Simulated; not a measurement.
# O6Cu3LuBa2, a composed functional: a self-consistent calculation at fixed positions

Program: an electronic-structure code (development build), plane waves with its own PAW datasets. The cell is a slab in vacuum. It was generated, and needn't be a real material.

## Input

Lengths are in Å, energies in eV and positions fractional. Keys for the starting density, mixing and convergence are left out.

```yaml
crystal:
  lattice:
    - [12.033123, 0.0, 0.0]
    - [-0.248557, 3.805688, 0.0]
    - [0.0, 0.0, 16.852224]
  atoms:
    - { symbol: O, position: [0.159073, 0.011136, 0.178402] }
    - { symbol: O, position: [0.854787, 0.023882, 0.174508] }
    - { symbol: Cu, position: [0.364428, 0.040264, 0.17347] }
    - { symbol: Cu, position: [0.617943, 0.051125, 0.171439] }
    - { symbol: Lu, position: [0.499588, 0.534331, 0.057705] }
    - { symbol: Ba, position: [0.196092, 0.491796, 0.063086] }
    - { symbol: Ba, position: [0.799313, 0.480438, 0.065602] }
    - { symbol: Cu, position: [0.008427, 0.04034, 0.181456] }
    - { symbol: O, position: [0.36558, 0.998584, 0.069399] }
    - { symbol: O, position: [0.380511, 0.532045, 0.178686] }
    - { symbol: O, position: [0.621695, 0.986547, 0.062885] }
    - { symbol: O, position: [0.611431, 0.530805, 0.175782] }
kpoints:
  mp_grid: { grid: [2, 5, 1], shift: [0.0, 0.0, 0.0] }
magnetization:
  spin_polarized: false
scf:
  occupations: { method: fermi_dirac }
  lower_state_search: "off"
hamiltonian:
  pseudopotentials: { kind: paw }
  xc: { exchange: rpw86, correlation: lyp }
basis:
  ecutwfc: 420
```

## Result

- Free energy: -50199.6157 eV per cell, -4183.3013 eV per atom (its zero depends on the PAW datasets)
- Energy extrapolated to zero smearing: -50199.4641 eV per cell
- Valence electrons: 138
- k-points at the start of the run: 6
- Spin: not polarised

Electrons near each atom are the smooth valence density's integral over a sphere (radii in Å: O 0.95, Cu 1.40, Lu 1.40, Ba 1.40). The spheres may overlap, only waves up to 11 Å⁻¹ are summed, and the values aren't ionic charges.

| Atom | Electrons |
|---|---|
| O 1 | 5.54 |
| O 2 | 5.52 |
| Cu 3 | 19.20 |
| Cu 4 | 19.06 |
| Lu 5 | 22.82 |
| Ba 6 | 7.34 |
| Ba 7 | 7.35 |
| Cu 8 | 18.88 |
| O 9 | 5.68 |
| O 10 | 5.59 |
| O 11 | 5.68 |
| O 12 | 5.62 |

Long-wave Fourier components of the smooth valence density, as its integral over the cell times exp(-iG·r), in electrons:

| h k l | d, Å | Re | Im |
|---|---|---|---|
| 0 0 1 | 16.852 | 87.2 | -93.1 |
| 1 0 0 | 12.008 | -36.0 | -3.24 |
| 1 0 1 | 9.779 | -32.8 | 16.0 |
| 1 0 -1 | 9.779 | -27.0 | -18.5 |
| 0 0 2 | 8.426 | -9.87 | -99.1 |
| 1 0 2 | 6.897 | -17.7 | 28.0 |
| 1 0 -2 | 6.897 | -13.4 | -23.8 |
| 2 0 0 | 6.004 | 24.2 | -1.81 |
| 2 0 1 | 5.656 | 14.4 | -17.0 |
| 2 0 -1 | 5.656 | 16.7 | 14.7 |
| 0 0 3 | 5.617 | -54.7 | -30.3 |
| 1 0 3 | 5.088 | -0.92 | 26.4 |
| 1 0 -3 | 5.088 | -3.13 | -21.3 |
| 2 0 2 | 4.889 | -1.59 | -16.6 |

This state isn't known to be the ground state.
